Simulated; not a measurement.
# CNAsAlH5, revPBE: a self-consistent calculation at fixed positions

Program: an electronic-structure code (development build), plane waves with its own PAW datasets. The system is an isolated atom, molecule or cluster in a periodic box.

## Input

Lengths are in Å, energies in eV and positions fractional. Keys for the starting density, mixing and convergence are left out.

```yaml
crystal:
  lattice:
    - [13.248124, 0.0, 0.0]
    - [0.0, 10.199606, 0.0]
    - [0.0, 0.0, 11.814538]
  atoms:
    - { symbol: C, position: [0.326113253, 0.445970978, 0.615329024] }
    - { symbol: "N", position: [0.418009585, 0.451335889, 0.54333116] }
    - { symbol: As, position: [0.482233082, 0.592775469, 0.525957564] }
    - { symbol: Al, position: [0.636312754, 0.592443104, 0.417330398] }
    - { symbol: H, position: [0.269801116, 0.509079068, 0.572615463] }
    - { symbol: H, position: [0.297865118, 0.350440846, 0.614879881] }
    - { symbol: H, position: [0.340581596, 0.477668193, 0.697460997] }
    - { symbol: H, position: [0.635122001, 0.649559154, 0.302539003] }
    - { symbol: H, position: [0.730198884, 0.532445116, 0.465403384] }
kpoints:
  mp_grid: { grid: [1, 1, 1], shift: [0.0, 0.0, 0.0] }
magnetization:
  spin_polarized: false
scf:
  occupations: { method: fermi_dirac }
  lower_state_search: "off"
hamiltonian:
  pseudopotentials: { kind: paw }
  xc: revpbe
basis:
  ecutwfc: 420
```

## Result

- Free energy: -6113.7778 eV per cell, -679.3086 eV per atom (its zero depends on the PAW datasets)
- Energy extrapolated to zero smearing: -6113.7724 eV per cell
- Valence electrons: 32
- k-points at the start of the run: 1
- Spin: not polarised

Electrons near each atom are the smooth valence density's integral over a sphere (radii in Å: C 1.06, N 1.02, As 1.40, Al 1.40, H 0.66). The spheres may overlap, only waves up to 11 Å⁻¹ are summed, and the values aren't ionic charges.

| Atom | Electrons |
|---|---|
| C 1 | 4.74 |
| N 2 | 5.07 |
| As 3 | 14.61 |
| Al 4 | 2.44 |
| H 5 | 0.86 |
| H 6 | 0.95 |
| H 7 | 0.94 |
| H 8 | 0.73 |
| H 9 | 0.72 |

Long-wave Fourier components of the smooth valence density, as its integral over the cell times exp(-iG·r), in electrons:

| h k l | d, Å | Re | Im |
|---|---|---|---|
| 1 0 0 | 13.248 | -24.1 | -6.49 |
| 0 0 1 | 11.815 | -27.4 | 5.75 |
| 0 1 0 | 10.200 | -26.3 | 6.65 |
| 1 0 1 | 8.818 | 28.0 | 1.54 |
| 1 0 -1 | 8.818 | 14.8 | 9.29 |
| 1 1 0 | 8.082 | 16.3 | -0.91 |
| 1 -1 0 | 8.082 | 23.1 | 12.9 |
| 0 1 1 | 7.721 | 24.7 | -11.4 |
| 0 1 -1 | 7.721 | 20.8 | -0.77 |
| 1 1 1 | 6.670 | -21.4 | 4.89 |
| 1 1 -1 | 6.670 | -9.46 | -1.85 |
| 1 -1 1 | 6.670 | -24.7 | -7.38 |
| 1 -1 -1 | 6.670 | -14.9 | -14.9 |
| 2 0 0 | 6.624 | 10.4 | 8.43 |

This state isn't known to be the ground state.
